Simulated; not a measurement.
# Ni2F4, PBE: a self-consistent calculation at fixed positions

Program: an electronic-structure code (development build), plane waves with its own PAW datasets. The cell is a known structure type with other elements put in, at an estimated volume. It was generated, and needn't be a real material.

## Input

Lengths are in Å, energies in eV and positions fractional. Keys for the starting density, mixing and convergence are left out.

```yaml
crystal:
  lattice:
    - [4.61034779, 0.0, 0.0]
    - [0.0, 4.61034779, 0.0]
    - [0.0, 0.0, 3.03061985]
  atoms:
    - { symbol: Ni, position: [0.0, 0.0, 0.0], spin: 2.0 }
    - { symbol: Ni, position: [0.5, 0.5, 0.5], spin: -2.0 }
    - { symbol: F, position: [0.304, 0.304, 0.0] }
    - { symbol: F, position: [0.696, 0.696, 0.0] }
    - { symbol: F, position: [0.804, 0.196, 0.5] }
    - { symbol: F, position: [0.196, 0.804, 0.5] }
kpoints:
  mp_grid: { grid: [4, 4, 6], shift: [0.5, 0.5, 0.5] }
magnetization:
  spin_polarized: true
scf:
  occupations: { method: fermi_dirac }
hamiltonian:
  pseudopotentials: { kind: paw }
  xc: pbe
basis:
  ecutwfc: 420
```

## Result

- Free energy: -14911.9447 eV per cell, -2485.3241 eV per atom (its zero depends on the PAW datasets)
- Energy extrapolated to zero smearing: -14911.9444 eV per cell
- Valence electrons: 64
- k-points at the start of the run: 18
- Spin: collinear
- Total spin moment of the cell: about 0.0 μB

Electrons near each atom are the smooth valence density's integral over a sphere (radii in Å: Ni 1.38, F 0.96). The spheres may overlap, only waves up to 11 Å⁻¹ are summed, and the values aren't ionic charges. The spin moments are the program's own, from other spheres that don't overlap.

| Atom | Electrons | Spin moment, μB |
|---|---|---|
| Ni 1 | 17.80 | 1.59 |
| Ni 2 | 17.80 | -1.59 |
| F 3 | 6.73 | -0.04 |
| F 4 | 6.73 | -0.04 |
| F 5 | 6.73 | 0.04 |
| F 6 | 6.73 | 0.04 |

Long-wave Fourier components of the smooth valence density, as its integral over the cell times exp(-iG·r), in electrons:

| h k l | d, Å | Re | Im |
|---|---|---|---|
| 1 1 0 | 3.260 | 30.3 | 0.00 |
| 1 -1 0 | 3.260 | 30.3 | 0.00 |
| 0 1 1 | 2.533 | 18.1 | 0.00 |
| 0 1 -1 | 2.533 | 18.1 | 0.00 |
| 1 0 1 | 2.533 | 18.1 | 0.00 |
| 1 0 -1 | 2.533 | 18.1 | 0.00 |
| 0 2 0 | 2.305 | 9.14 | 0.00 |
| 2 0 0 | 2.305 | 9.14 | 0.00 |
| 1 1 1 | 2.220 | -15.7 | 0.00 |
| 1 1 -1 | 2.220 | -15.7 | 0.00 |
| 1 -1 1 | 2.220 | 15.7 | 0.00 |
| 1 -1 -1 | 2.220 | 15.7 | 0.00 |
| 1 2 0 | 2.062 | 9.75 | 0.00 |
| 1 -2 0 | 2.062 | -9.75 | 0.00 |

This state isn't known to be the ground state.
